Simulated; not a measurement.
# O6KClAs4, r2SCAN: a self-consistent calculation at fixed positions

Program: an electronic-structure code (development build), plane waves with its own PAW datasets. The cell is strained, with displaced atoms. It was generated, and needn't be a real material.

## Input

Lengths are in Å, energies in eV and positions fractional. Keys for the starting density, mixing and convergence are left out.

```yaml
crystal:
  lattice:
    - [5.347153, -0.178951, -0.093703]
    - [-2.828552, 4.820409, -0.023211]
    - [-0.158431, -0.136785, 9.055311]
  atoms:
    - { symbol: O, position: [0.454476, 0.978348, 0.312267] }
    - { symbol: O, position: [0.519701, 0.502697, 0.297634] }
    - { symbol: O, position: [0.977037, 0.534251, 0.318154] }
    - { symbol: O, position: [0.011516, 0.507042, 0.679975] }
    - { symbol: O, position: [0.497454, 0.534088, 0.69285] }
    - { symbol: O, position: [0.468909, 0.980878, 0.702733] }
    - { symbol: K, position: [0.026665, 0.018034, 0.465205] }
    - { symbol: Cl, position: [0.988012, 0.018921, 0.995699] }
    - { symbol: As, position: [0.335105, 0.653123, 0.211091] }
    - { symbol: As, position: [0.704994, 0.314108, 0.228133] }
    - { symbol: As, position: [0.352265, 0.650583, 0.789585] }
    - { symbol: As, position: [0.658991, 0.301984, 0.78884] }
kpoints:
  mp_grid: { grid: [4, 4, 2], shift: [0.0, 0.0, 0.0] }
magnetization:
  spin_polarized: false
scf:
  occupations: { method: fermi_dirac }
  lower_state_search: "off"
hamiltonian:
  pseudopotentials: { kind: paw }
  xc: r2scan
basis:
  ecutwfc: 500
```

## Result

- Free energy: -25493.0757 eV per cell, -2124.4230 eV per atom (its zero depends on the PAW datasets)
- Energy extrapolated to zero smearing: -25493.0757 eV per cell
- Valence electrons: 112
- k-points at the start of the run: 20
- Spin: not polarised

Electrons near each atom are the smooth valence density's integral over a sphere (radii in Å: O 0.95, K 1.40, Cl 1.28, As 1.40). The spheres may overlap, only waves up to 11 Å⁻¹ are summed, and the values aren't ionic charges.

| Atom | Electrons |
|---|---|
| O 1 | 5.81 |
| O 2 | 5.78 |
| O 3 | 6.07 |
| O 4 | 5.75 |
| O 5 | 5.98 |
| O 6 | 5.90 |
| K 7 | 7.79 |
| Cl 8 | 6.15 |
| As 9 | 14.77 |
| As 10 | 15.97 |
| As 11 | 16.06 |
| As 12 | 14.68 |

Long-wave Fourier components of the smooth valence density, as its integral over the cell times exp(-iG·r), in electrons:

| h k l | d, Å | Re | Im |
|---|---|---|---|
| 0 0 1 | 9.048 | -1.71 | -1.78 |
| 1 -1 0 | 4.785 | -24.4 | 3.87 |
| 0 1 0 | 4.721 | -21.5 | -0.19 |
| 0 0 2 | 4.524 | -55.1 | 5.66 |
| 1 0 0 | 4.518 | -21.8 | -0.66 |
| 1 -1 -1 | 4.259 | 0.94 | 3.04 |
| 0 1 -1 | 4.241 | -1.76 | -0.62 |
| 1 -1 1 | 4.201 | -4.96 | 5.58 |
| 0 1 1 | 4.132 | -2.06 | -1.17 |
| 1 0 -1 | 4.118 | -5.95 | 6.37 |
| 1 0 1 | 3.969 | -1.93 | -4.04 |
| 0 1 -2 | 3.319 | 30.6 | -3.77 |
| 1 -1 -2 | 3.315 | 30.1 | -3.10 |
| 1 0 -2 | 3.273 | 36.8 | -1.43 |

This state isn't known to be the ground state.
